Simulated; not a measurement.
# Si2Ru2Er, PBE: a self-consistent calculation at fixed positions

Program: an electronic-structure code (development build), plane waves with its own PAW datasets. The cell is disordered. It was generated, and needn't be a real material.

## Input

Lengths are in Å, energies in eV and positions fractional. Keys for the starting density, mixing and convergence are left out.

```yaml
crystal:
  lattice:
    - [4.657534, -0.648992, -0.933057]
    - [-0.146117, 3.99154, -0.851428]
    - [0.573834, -0.043535, 4.487948]
  atoms:
    - { symbol: Si, position: [0.935369, 0.875251, 0.513379] }
    - { symbol: Si, position: [0.152098, 0.604561, 0.17055] }
    - { symbol: Ru, position: [0.601021, 0.439975, 0.206406] }
    - { symbol: Ru, position: [0.852335, 0.400071, 0.719615] }
    - { symbol: Er, position: [0.438205, 0.83435, 0.75609] }
kpoints:
  mp_grid: { grid: [4, 5, 4], shift: [0.5, 0.5, 0.0] }
magnetization:
  spin_polarized: false
scf:
  occupations: { method: fermi_dirac }
  lower_state_search: "off"
hamiltonian:
  pseudopotentials: { kind: paw }
  xc: pbe
basis:
  ecutwfc: 420
```

## Result

- Free energy: -25114.1927 eV per cell, -5022.8385 eV per atom (its zero depends on the PAW datasets)
- Energy extrapolated to zero smearing: -25113.9215 eV per cell
- Valence electrons: 62
- k-points at the start of the run: 40
- Spin: not polarised

Electrons near each atom are the smooth valence density's integral over a sphere (radii in Å: Si 1.40, Ru 1.40, Er 1.40). The spheres may overlap, only waves up to 11 Å⁻¹ are summed, and the values aren't ionic charges.

| Atom | Electrons |
|---|---|
| Si 1 | 4.30 |
| Si 2 | 3.96 |
| Ru 3 | 15.42 |
| Ru 4 | 15.63 |
| Er 5 | 20.34 |

Long-wave Fourier components of the smooth valence density, as its integral over the cell times exp(-iG·r), in electrons:

| h k l | d, Å | Re | Im |
|---|---|---|---|
| 1 0 0 | 4.732 | -15.8 | 10.1 |
| 0 0 1 | 4.391 | 0.48 | 16.1 |
| 0 1 0 | 3.941 | -12.2 | 5.93 |
| 1 0 -1 | 3.392 | -7.53 | -0.81 |
| 0 1 -1 | 3.343 | 7.97 | -9.96 |
| 1 -1 0 | 3.271 | -16.6 | -2.62 |
| 1 0 1 | 3.070 | -1.96 | -1.64 |
| 1 1 0 | 2.832 | 7.15 | -23.6 |
| 1 -1 1 | 2.794 | -11.6 | -24.1 |
| 1 1 -1 | 2.671 | -18.1 | 10.2 |
| 0 1 1 | 2.644 | -10.5 | 8.28 |
| 1 -1 -1 | 2.481 | 13.1 | 20.3 |
| 2 0 0 | 2.366 | 8.88 | 8.42 |
| 0 0 2 | 2.196 | -23.0 | -5.26 |

This state isn't known to be the ground state.
